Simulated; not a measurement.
# PbNiF6, a composed functional: a self-consistent calculation at fixed positions

Program: an electronic-structure code (development build), plane waves with its own PAW datasets. The cell matches entry 1527520 of the Crystallography Open Database, at 1.042 times its volume per atom.

## Input

Lengths are in Å, energies in eV and positions fractional. Keys for the starting density, mixing and convergence are left out.

```yaml
crystal:
  lattice:
    - [2.64129, 4.574846, 0.0]
    - [-2.64129, 4.574846, 0.0]
    - [0.0, -3.049894, 4.731681]
  atoms:
    - { symbol: Pb, position: [0.5, 0.5, 0.5] }
    - { symbol: Ni, position: [0.0, 0.0, 0.0] }
    - { symbol: F, position: [0.239, 0.619, 0.76] }
    - { symbol: F, position: [0.902, 0.239, 0.76] }
    - { symbol: F, position: [0.619, 0.902, 0.76] }
    - { symbol: F, position: [0.761, 0.381, 0.24] }
    - { symbol: F, position: [0.098, 0.761, 0.24] }
    - { symbol: F, position: [0.381, 0.098, 0.24] }
kpoints:
  mp_grid: { grid: [4, 4, 4], shift: [0.0, 0.0, 0.5] }
magnetization:
  spin_polarized: false
scf:
  occupations: { method: fermi_dirac }
  lower_state_search: "off"
hamiltonian:
  pseudopotentials: { kind: paw }
  xc: { exchange: r2scan, correlation: pbesol }
basis:
  ecutwfc: 500
```

## Result

- Free energy: -22651.4371 eV per cell, -2831.4296 eV per atom (its zero depends on the PAW datasets)
- Energy extrapolated to zero smearing: -22651.3566 eV per cell
- Valence electrons: 74
- k-points at the start of the run: 12
- Spin: not polarised

Electrons near each atom are the smooth valence density's integral over a sphere (radii in Å: Pb 1.40, Ni 1.38, F 0.96). The spheres may overlap, only waves up to 11 Å⁻¹ are summed, and the values aren't ionic charges.

| Atom | Electrons |
|---|---|
| Pb 1 | 11.93 |
| Ni 2 | 17.57 |
| F 3 | 6.71 |
| F 4 | 6.71 |
| F 5 | 6.71 |
| F 6 | 6.71 |
| F 7 | 6.71 |
| F 8 | 6.71 |

Long-wave Fourier components of the smooth valence density, as its integral over the cell times exp(-iG·r), in electrons:

| h k l | d, Å | Re | Im |
|---|---|---|---|
| 0 0 1 | 4.732 | 7.77 | 0.00 |
| 0 1 0 | 4.354 | 7.39 | 0.00 |
| 1 1 -1 | 4.354 | 7.39 | 0.00 |
| 1 0 0 | 4.354 | 7.39 | 0.00 |
| 0 1 -1 | 3.845 | 26.8 | 0.00 |
| 1 1 0 | 3.845 | 26.8 | 0.00 |
| 1 0 -1 | 3.845 | 26.8 | 0.00 |
| 0 1 1 | 2.804 | 17.2 | 0.00 |
| 1 1 -2 | 2.804 | 17.2 | 0.00 |
| 1 0 1 | 2.804 | 17.2 | 0.00 |
| 1 2 -1 | 2.641 | 4.32 | 0.00 |
| 2 1 -1 | 2.641 | 4.32 | 0.00 |
| 1 -1 0 | 2.641 | 4.32 | 0.00 |
| 0 1 -2 | 2.412 | 4.96 | 0.00 |

This state isn't known to be the ground state.
